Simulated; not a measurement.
# Ba4Ge2Cr2N2, LDA +U: a self-consistent calculation at fixed positions

Program: an electronic-structure code (development build), plane waves with its own PAW datasets. The cell is a known structure type with other elements put in, at an estimated volume. It was generated, and needn't be a real material.

## Input

Lengths are in Å, energies in eV and positions fractional. Keys for the starting density, mixing and convergence are left out.

```yaml
crystal:
  lattice:
    - [7.06203, 0.0, 0.0]
    - [0.0, 4.101413, 0.0]
    - [-2.934654, 0.0, 8.586099]
  atoms:
    - { symbol: Ba, position: [0.7962, 0.25, 0.0384] }
    - { symbol: Ba, position: [0.2038, 0.75, 0.9616] }
    - { symbol: Ba, position: [0.8108, 0.25, 0.6173] }
    - { symbol: Ba, position: [0.1892, 0.75, 0.3827] }
    - { symbol: Ge, position: [0.3403, 0.25, 0.7034] }
    - { symbol: Ge, position: [0.6597, 0.75, 0.2966] }
    - { symbol: Cr, position: [0.4609, 0.25, 0.2464] }
    - { symbol: Cr, position: [0.5391, 0.75, 0.7536] }
    - { symbol: "N", position: [0.185, 0.25, 0.174] }
    - { symbol: "N", position: [0.815, 0.75, 0.826] }
kpoints:
  mp_grid: { grid: [3, 5, 2], shift: [0.5, 0.0, 0.0] }
magnetization:
  spin_polarized: true
scf:
  occupations: { method: fermi_dirac }
hamiltonian:
  pseudopotentials: { kind: paw }
  xc: lda
  hubbard:
    projectors: all-electron-ortho-atomic
    sites: [{ species: Cr, l: d, u: 3.73, j: 0.48 }]
    double_counting: amf
basis:
  ecutwfc: 420
```

## Result

- Free energy: -38949.0405 eV per cell, -3894.9041 eV per atom (its zero depends on the PAW datasets)
- Energy extrapolated to zero smearing: -38948.9640 eV per cell
- Valence electrons: 106
- k-points at the start of the run: 12
- Spin: collinear
- Total spin moment of the cell: about 0.8 μB

Electrons near each atom are the smooth valence density's integral over a sphere (radii in Å: Ba 1.40, Ge 1.40, Cr 1.40, N 1.02). The spheres may overlap, only waves up to 11 Å⁻¹ are summed, and the values aren't ionic charges. The spin moments are the program's own, from other spheres that don't overlap.

| Atom | Electrons | Spin moment, μB |
|---|---|---|
| Ba 1 | 7.44 | 0.00 |
| Ba 2 | 7.44 | 0.00 |
| Ba 3 | 7.41 | -0.01 |
| Ba 4 | 7.41 | -0.01 |
| Ge 5 | 13.06 | -0.03 |
| Ge 6 | 13.06 | -0.03 |
| Cr 7 | 13.65 | 0.34 |
| Cr 8 | 13.65 | 0.34 |
| N 9 | 4.79 | 0.04 |
| N 10 | 4.79 | 0.04 |

Long-wave Fourier components of the smooth valence density, as its integral over the cell times exp(-iG·r), in electrons:

| h k l | d, Å | Re | Im |
|---|---|---|---|
| 0 0 1 | 8.586 | 1.33 | 0.00 |
| 1 0 0 | 6.683 | -24.7 | 0.00 |
| 1 0 -1 | 6.365 | 4.32 | 0.00 |
| 1 0 1 | 4.601 | 6.41 | 0.00 |
| 1 0 -2 | 4.299 | 35.5 | 0.00 |
| 0 0 2 | 4.293 | -35.6 | 0.00 |
| 0 1 1 | 3.701 | -3.36 | 0.00 |
| 0 1 -1 | 3.701 | 3.36 | 0.00 |
| 2 0 -1 | 3.522 | 14.9 | 0.00 |
| 1 1 0 | 3.495 | -13.3 | 0.00 |
| 1 -1 0 | 3.495 | 13.3 | 0.00 |
| 1 1 -1 | 3.448 | -3.80 | 0.00 |
| 1 -1 -1 | 3.448 | 3.80 | 0.00 |
| 2 0 0 | 3.341 | -9.21 | 0.00 |

This state isn't known to be the ground state.
